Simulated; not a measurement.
# SrSnHB, HSE06 with spin-orbit coupling: a self-consistent calculation at fixed positions

Program: an electronic-structure code (development build), plane waves with its own PAW datasets. The cell is a known structure type with other elements put in, then strained and with its atoms displaced. It was generated, and needn't be a real material.

## Input

Lengths are in Å, energies in eV and positions fractional. Keys for the starting density, mixing and convergence are left out.

```yaml
crystal:
  lattice:
    - [4.164181, 0.020167, 0.06031]
    - [-2.064626, 3.714657, -0.00043]
    - [0.069839, 0.039747, 4.987917]
  atoms:
    - { symbol: Sr, position: [0.003878, 0.986025, 0.01774] }
    - { symbol: Sn, position: [0.268728, 0.578491, 0.42532] }
    - { symbol: H, position: [0.660833, 0.312787, 0.913229] }
    - { symbol: B, position: [0.682935, 0.295531, 0.580846] }
kpoints:
  mp_grid: { grid: [3, 3, 2], shift: [0, 0, 0] }
magnetization:
  noncollinear: true
  spin_orbit: true
scf:
  occupations: { method: fermi_dirac }
hamiltonian:
  pseudopotentials: { kind: paw_fr }
  xc: hse06
basis:
  ecutwfc: 420
```

## Result

The hybrid ran on the mesh above. Its free energy and density were then corrected to a 5×5×4 mesh, by adding the change that a PBE run showed between the two meshes.

- Free energy: -9743.6489 eV per cell, -2435.9122 eV per atom (its zero depends on the PAW datasets)
- Valence electrons: 28
- k-points at the start of the run: 10
- Spin: spinor wavefunctions, with every site's spin moment under 0.01 μB

Electrons near each atom are the smooth valence density's integral over a sphere (radii in Å: Sr 1.40, Sn 1.40, H 0.66, B 1.15). The spheres may overlap, only waves up to 11 Å⁻¹ are summed, and the values aren't ionic charges.

| Atom | Electrons |
|---|---|
| Sr 1 | 8.04 |
| Sn 2 | 12.37 |
| H 3 | 0.63 |
| B 4 | 2.38 |

Long-wave Fourier components of the smooth valence density, as its integral over the cell times exp(-iG·r), in electrons:

| h k l | d, Å | Re | Im |
|---|---|---|---|
| 0 0 1 | 4.986 | -4.14 | -4.33 |
| 0 1 0 | 3.724 | -3.61 | 2.64 |
| 1 0 0 | 3.648 | 3.31 | -7.35 |
| 1 -1 0 | 3.620 | 0.31 | 6.46 |
| 0 1 1 | 3.006 | 13.8 | 0.05 |
| 1 0 1 | 2.991 | 0.95 | 6.00 |
| 0 1 -1 | 2.962 | 8.15 | -4.93 |
| 1 -1 1 | 2.953 | 11.7 | -6.69 |
| 1 -1 -1 | 2.906 | 3.43 | -7.00 |
| 1 0 -1 | 2.900 | 9.82 | 6.80 |
| 0 0 2 | 2.493 | 8.24 | 4.41 |
| 1 1 0 | 2.141 | 6.88 | 4.96 |
| 1 -2 0 | 2.124 | 7.75 | -4.54 |
| 1 0 2 | 2.090 | 6.34 | -4.00 |

This state isn't known to be the ground state.
